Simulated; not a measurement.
# Sn4Ga2Nb10, a composed functional: a self-consistent calculation at fixed positions

Program: an electronic-structure code (development build), plane waves with its own PAW datasets. The cell is strained, with displaced atoms. It was generated, and needn't be a real material.

## Input

Lengths are in Å, energies in eV and positions fractional. Keys for the starting density, mixing and convergence are left out.

```yaml
crystal:
  lattice:
    - [0.036474, 0.017052, 5.315848]
    - [5.211825, -5.442867, 2.677781]
    - [5.159838, 5.427354, -2.603198]
  atoms:
    - { symbol: Sn, position: [0.672334, 0.500011, 0.838481] }
    - { symbol: Sn, position: [0.173778, 0.157604, 0.505512] }
    - { symbol: Sn, position: [0.335229, 0.50288, 0.165898] }
    - { symbol: Sn, position: [0.829958, 0.839429, 0.504514] }
    - { symbol: Ga, position: [0.246229, 0.001439, 0.998062] }
    - { symbol: Ga, position: [0.743799, 0.99154, 0.99888] }
    - { symbol: Nb, position: [0.750259, 0.502495, 0.501887] }
    - { symbol: Nb, position: [0.251715, 0.498791, 0.504119] }
    - { symbol: Nb, position: [0.223817, 0.848578, 0.293543] }
    - { symbol: Nb, position: [0.07318, 0.709631, 0.853285] }
    - { symbol: Nb, position: [0.77647, 0.146293, 0.70782] }
    - { symbol: Nb, position: [0.927535, 0.288245, 0.140695] }
    - { symbol: Nb, position: [0.280156, 0.292458, 0.848994] }
    - { symbol: Nb, position: [0.436464, 0.847052, 0.700036] }
    - { symbol: Nb, position: [0.72212, 0.70887, 0.150521] }
    - { symbol: Nb, position: [0.568865, 0.141949, 0.290797] }
kpoints:
  mp_grid: { grid: [4, 3, 3], shift: [0.0, 0.5, 0.0] }
magnetization:
  spin_polarized: false
scf:
  occupations: { method: fermi_dirac }
  lower_state_search: "off"
hamiltonian:
  pseudopotentials: { kind: paw }
  xc: { exchange: r2scan, correlation: pbe }
basis:
  ecutwfc: 500
```

## Result

- Free energy: -77367.4266 eV per cell, -4835.4642 eV per atom (its zero depends on the PAW datasets)
- Energy extrapolated to zero smearing: -77367.2600 eV per cell
- Valence electrons: 212
- k-points at the start of the run: 19
- Spin: not polarised

Electrons near each atom are the smooth valence density's integral over a sphere (radii in Å: Sn 1.40, Ga 1.40, Nb 1.40). The spheres may overlap, only waves up to 11 Å⁻¹ are summed, and the values aren't ionic charges.

| Atom | Electrons |
|---|---|
| Sn 1 | 12.62 |
| Sn 2 | 12.61 |
| Sn 3 | 12.60 |
| Sn 4 | 12.64 |
| Ga 5 | 12.46 |
| Ga 6 | 12.47 |
| Nb 7 | 11.39 |
| Nb 8 | 11.37 |
| Nb 9 | 11.25 |
| Nb 10 | 11.21 |
| Nb 11 | 11.24 |
| Nb 12 | 11.17 |
| Nb 13 | 11.23 |
| Nb 14 | 11.24 |
| Nb 15 | 11.23 |
| Nb 16 | 11.19 |

Long-wave Fourier components of the smooth valence density, as its integral over the cell times exp(-iG·r), in electrons:

| h k l | d, Å | Re | Im |
|---|---|---|---|
| 0 1 0 | 7.520 | 5.45 | 1.68 |
| 0 0 1 | 7.498 | 4.06 | 1.42 |
| 0 1 -1 | 5.444 | 5.34 | -0.35 |
| 0 1 1 | 5.185 | 7.18 | -0.81 |
| 1 0 0 | 4.789 | -1.36 | 0.42 |
| 1 1 -1 | 4.764 | 0.28 | 0.54 |
| 1 1 0 | 4.758 | -1.34 | 0.03 |
| 1 0 -1 | 4.704 | 1.77 | -0.07 |
| 0 2 0 | 3.760 | 9.33 | -0.31 |
| 0 0 2 | 3.749 | 9.53 | -2.09 |
| 1 0 1 | 3.590 | -7.36 | 1.47 |
| 1 2 -1 | 3.574 | 5.85 | -0.56 |
| 1 -1 0 | 3.571 | 8.81 | 0.44 |
| 1 1 -2 | 3.547 | -7.74 | -1.99 |

This state isn't known to be the ground state.
